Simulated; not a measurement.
# Br4H, r2SCAN0: a self-consistent calculation at fixed positions

Program: an electronic-structure code (development build), plane waves with its own PAW datasets. The cell is a known structure type with other elements put in, at an estimated volume. It was generated, and needn't be a real material.

## Input

Lengths are in Å, energies in eV and positions fractional. Keys for the starting density, mixing and convergence are left out.

```yaml
crystal:
  lattice:
    - [4.054486, 4.257492, 0.0]
    - [4.054486, -4.257492, 0.0]
    - [0.0, 0.0, -3.640805]
  atoms:
    - { symbol: Br, position: [0.1894, 0.8106, 0.5] }
    - { symbol: Br, position: [0.8106, 0.1894, 0.5] }
    - { symbol: H, position: [0.0, 0.0, 0.0] }
    - { symbol: Br, position: [0.2852, 0.2852, 0.0] }
    - { symbol: Br, position: [0.7148, 0.7148, 0.0] }
kpoints:
  mp_grid: { grid: [2, 2, 4], shift: [0, 0, 0] }
magnetization:
  spin_polarized: false
scf:
  occupations: { method: fermi_dirac }
hamiltonian:
  pseudopotentials: { kind: paw }
  xc: r2scan0
basis:
  ecutwfc: 500
```

## Result

The hybrid ran on the mesh above. Its free energy and density were then corrected to a 3×3×5 mesh, by adding the change that an r2SCAN run showed between the two meshes.

- Free energy: -11179.5282 eV per cell, -2235.9056 eV per atom (its zero depends on the PAW datasets)
- Valence electrons: 29
- k-points at the start of the run: 9
- Spin: not polarised

Electrons near each atom are the smooth valence density's integral over a sphere (radii in Å: Br 1.40, H 0.66). The spheres may overlap, only waves up to 11 Å⁻¹ are summed, and the values aren't ionic charges.

| Atom | Electrons |
|---|---|
| Br 1 | 5.80 |
| Br 2 | 5.80 |
| H 3 | 0.33 |
| Br 4 | 5.77 |
| Br 5 | 5.77 |

Long-wave Fourier components of the smooth valence density, as its integral over the cell times exp(-iG·r), in electrons:

| h k l | d, Å | Re | Im |
|---|---|---|---|
| 0 1 0 | 5.872 | 2.44 | 0.00 |
| 1 0 0 | 5.872 | 2.44 | 0.00 |
| 1 -1 0 | 4.258 | 3.01 | 0.00 |
| 1 1 0 | 4.054 | 1.31 | 0.00 |
| 0 0 1 | 3.641 | 0.50 | 0.00 |
| 0 1 1 | 3.094 | -2.98 | 0.00 |
| 0 1 -1 | 3.094 | -2.98 | 0.00 |
| 1 0 1 | 3.094 | -2.98 | 0.00 |
| 1 0 -1 | 3.094 | -2.98 | 0.00 |
| 0 2 0 | 2.936 | -8.19 | 0.00 |
| 2 0 0 | 2.936 | -8.19 | 0.00 |
| 1 -1 1 | 2.767 | 8.37 | 0.00 |
| 1 -1 -1 | 2.767 | 8.37 | 0.00 |
| 1 1 1 | 2.709 | -8.15 | 0.00 |

This state isn't known to be the ground state.
